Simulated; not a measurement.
# TaTe, PBE: a self-consistent calculation at fixed positions

Program: an electronic-structure code (development build), plane waves with its own PAW datasets. The cell is a known structure type with other elements put in, at an estimated volume. It was generated, and needn't be a real material.

## Input

Lengths are in Å, energies in eV and positions fractional. Keys for the starting density, mixing and convergence are left out.

```yaml
crystal:
  lattice:
    - [0.0, 2.992524, 2.992524]
    - [2.992524, 0.0, 2.992524]
    - [2.992524, 2.992524, 0.0]
  atoms:
    - { symbol: Ta, position: [0.0, 0.0, 0.0] }
    - { symbol: Te, position: [0.5, 0.5, 0.5] }
kpoints:
  mp_grid: { grid: [5, 5, 5], shift: [0.0, 0.0, 0.0] }
magnetization:
  spin_polarized: false
scf:
  occupations: { method: fermi_dirac }
  lower_state_search: "off"
hamiltonian:
  pseudopotentials: { kind: paw }
  xc: pbe
basis:
  ecutwfc: 420
```

## Result

- Free energy: -16910.3457 eV per cell, -8455.1729 eV per atom (its zero depends on the PAW datasets)
- Energy extrapolated to zero smearing: -16910.2834 eV per cell
- Valence electrons: 29
- k-points at the start of the run: 10
- Spin: not polarised

Electrons near each atom are the smooth valence density's integral over a sphere (radii in Å: Ta 1.40, Te 1.40). The spheres may overlap, only waves up to 11 Å⁻¹ are summed, and the values aren't ionic charges.

| Atom | Electrons |
|---|---|
| Ta 1 | 10.88 |
| Te 2 | 14.15 |

Long-wave Fourier components of the smooth valence density, as its integral over the cell times exp(-iG·r), in electrons:

| h k l | d, Å | Re | Im |
|---|---|---|---|
| 0 0 1 | 3.455 | -2.94 | 0.00 |
| 0 1 0 | 3.455 | -2.94 | 0.00 |
| 1 0 0 | 3.455 | -2.94 | 0.00 |
| 1 1 1 | 3.455 | -2.94 | 0.00 |
| 0 1 1 | 2.993 | 15.7 | 0.00 |
| 1 0 1 | 2.993 | 15.7 | 0.00 |
| 1 1 0 | 2.993 | 15.7 | 0.00 |
| 0 1 -1 | 2.116 | 10.3 | 0.00 |
| 1 0 -1 | 2.116 | 10.3 | 0.00 |
| 1 1 2 | 2.116 | 10.3 | 0.00 |
| 1 -1 0 | 2.116 | 10.3 | 0.00 |
| 1 2 1 | 2.116 | 10.3 | 0.00 |
| 2 1 1 | 2.116 | 10.3 | 0.00 |
| 0 1 2 | 1.805 | -2.37 | 0.00 |

This state isn't known to be the ground state.
